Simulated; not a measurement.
# Ca4Sn4Ge4, PBE: a self-consistent calculation at fixed positions

Program: an electronic-structure code (development build), plane waves with its own PAW datasets. The cell is a known structure type with other elements put in, then strained and with its atoms displaced. It was generated, and needn't be a real material.

## Input

Lengths are in Å, energies in eV and positions fractional. Keys for the starting density, mixing and convergence are left out.

```yaml
crystal:
  lattice:
    - [4.373332, 0.025439, 0.010374]
    - [-2.164635, 3.858115, -0.002186]
    - [0.042516, 0.014203, 17.950312]
  atoms:
    - { symbol: Ca, position: [0.958279, 0.026253, 0.253749] }
    - { symbol: Ca, position: [0.02524, 0.120292, 0.757209] }
    - { symbol: Sn, position: [0.353537, 0.668844, 0.146744] }
    - { symbol: Sn, position: [0.672243, 0.331316, 0.649914] }
    - { symbol: Sn, position: [0.34414, 0.669371, 0.352077] }
    - { symbol: Sn, position: [0.639783, 0.352823, 0.866971] }
    - { symbol: Ge, position: [0.317689, 0.670983, 0.616758] }
    - { symbol: Ge, position: [0.631589, 0.283331, 0.11024] }
    - { symbol: Ge, position: [0.344622, 0.728029, 0.88202] }
    - { symbol: Ge, position: [0.647957, 0.36315, 0.38064] }
    - { symbol: Ca, position: [0.039636, 0.008187, 0.982766] }
    - { symbol: Ca, position: [0.92276, 0.934273, 0.499186] }
kpoints:
  mp_grid: { grid: [5, 5, 1], shift: [0.5, 0.0, 0.5] }
magnetization:
  spin_polarized: false
scf:
  occupations: { method: fermi_dirac, width: 0.0123 }
  lower_state_search: "off"
hamiltonian:
  pseudopotentials: { kind: paw }
  xc: pbe
basis:
  ecutwfc: 420
```

## Result

- Free energy: -48545.6096 eV per cell, -4045.4675 eV per atom (its zero depends on the PAW datasets)
- Energy extrapolated to zero smearing: -48545.6065 eV per cell
- Valence electrons: 152
- k-points at the start of the run: 13
- Spin: not polarised

Electrons near each atom are the smooth valence density's integral over a sphere (radii in Å: Ca 1.40, Sn 1.40, Ge 1.40). The spheres may overlap, only waves up to 11 Å⁻¹ are summed, and the values aren't ionic charges.

| Atom | Electrons |
|---|---|
| Ca 1 | 8.53 |
| Ca 2 | 8.53 |
| Sn 3 | 12.43 |
| Sn 4 | 12.45 |
| Sn 5 | 12.50 |
| Sn 6 | 12.53 |
| Ge 7 | 13.03 |
| Ge 8 | 13.00 |
| Ge 9 | 13.18 |
| Ge 10 | 13.11 |
| Ca 11 | 8.45 |
| Ca 12 | 8.37 |

Long-wave Fourier components of the smooth valence density, as its integral over the cell times exp(-iG·r), in electrons:

| h k l | d, Å | Re | Im |
|---|---|---|---|
| 0 0 1 | 17.950 | 1.82 | 0.70 |
| 0 0 2 | 8.975 | -6.78 | 4.09 |
| 0 0 3 | 5.983 | 2.42 | 4.26 |
| 0 0 4 | 4.487 | -53.7 | 2.16 |
| 0 1 0 | 3.871 | -12.3 | -1.21 |
| 1 0 0 | 3.826 | -21.6 | 0.20 |
| 1 -1 0 | 3.789 | -14.7 | 2.04 |
| 0 1 1 | 3.785 | 9.26 | -4.54 |
| 0 1 -1 | 3.783 | 2.08 | -4.85 |
| 1 0 1 | 3.746 | -1.41 | -0.60 |
| 1 0 -1 | 3.739 | -4.90 | -7.73 |
| 1 -1 1 | 3.710 | 0.68 | -6.56 |
| 1 -1 -1 | 3.705 | -5.38 | 0.33 |
| 0 0 5 | 3.590 | -6.45 | 2.71 |

This state isn't known to be the ground state.
